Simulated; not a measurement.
# Zn2As2Se4, r2SCAN: a self-consistent calculation at fixed positions

Program: an electronic-structure code (development build), plane waves with its own PAW datasets. The cell is a known structure type with other elements put in, at an estimated volume. It was generated, and needn't be a real material.

## Input

Lengths are in Å, energies in eV and positions fractional. Keys for the starting density, mixing and convergence are left out.

```yaml
crystal:
  lattice:
    - [0.0, 5.895829, 0.0]
    - [5.895829, 0.0, 0.0]
    - [2.947914, 2.947914, -5.354075]
  atoms:
    - { symbol: Zn, position: [0.0, 0.0, 0.0] }
    - { symbol: Zn, position: [0.75, 0.25, 0.5] }
    - { symbol: As, position: [0.5, 0.5, 0.0] }
    - { symbol: As, position: [0.25, 0.75, 0.5] }
    - { symbol: Se, position: [0.375, 0.4133, 0.75] }
    - { symbol: Se, position: [0.5867, 0.125, 0.25] }
    - { symbol: Se, position: [0.875, 0.8367, 0.75] }
    - { symbol: Se, position: [0.1633, 0.625, 0.25] }
kpoints:
  mp_grid: { grid: [4, 4, 4], shift: [0.0, 0.0, 0.0] }
magnetization:
  spin_polarized: false
scf:
  occupations: { method: fermi_dirac }
  lower_state_search: "off"
hamiltonian:
  pseudopotentials: { kind: paw }
  xc: r2scan
basis:
  ecutwfc: 500
```

## Result

- Free energy: -38289.7059 eV per cell, -4786.2132 eV per atom (its zero depends on the PAW datasets)
- Energy extrapolated to zero smearing: -38289.6283 eV per cell
- Valence electrons: 118
- k-points at the start of the run: 13
- Spin: not polarised

Electrons near each atom are the smooth valence density's integral over a sphere (radii in Å: Zn 1.40, As 1.40, Se 1.40). The spheres may overlap, only waves up to 11 Å⁻¹ are summed, and the values aren't ionic charges.

| Atom | Electrons |
|---|---|
| Zn 1 | 11.04 |
| Zn 2 | 11.04 |
| As 3 | 14.33 |
| As 4 | 14.33 |
| Se 5 | 15.23 |
| Se 6 | 15.23 |
| Se 7 | 15.23 |
| Se 8 | 15.23 |

Long-wave Fourier components of the smooth valence density, as its integral over the cell times exp(-iG·r), in electrons:

| h k l | d, Å | Re | Im |
|---|---|---|---|
| 0 1 0 | 5.165 | -7.04 | 7.04 |
| 0 1 1 | 5.165 | -7.04 | -7.04 |
| 1 0 0 | 5.165 | -7.04 | -7.04 |
| 1 0 1 | 5.165 | -7.04 | 7.04 |
| 1 1 0 | 3.289 | 38.7 | 44.7 |
| 1 1 2 | 3.289 | 38.7 | -44.7 |
| 1 -1 1 | 3.289 | 38.7 | 44.7 |
| 1 -1 -1 | 3.289 | 38.7 | -44.7 |
| 0 1 2 | 3.053 | 2.09 | -2.09 |
| 0 1 -1 | 3.053 | 2.09 | 2.09 |
| 1 0 2 | 3.053 | 2.09 | 2.09 |
| 1 0 -1 | 3.053 | 2.09 | -2.09 |
| 0 2 1 | 2.948 | -4.14 | 0.00 |
| 2 0 1 | 2.948 | -4.14 | 0.00 |

This state isn't known to be the ground state.
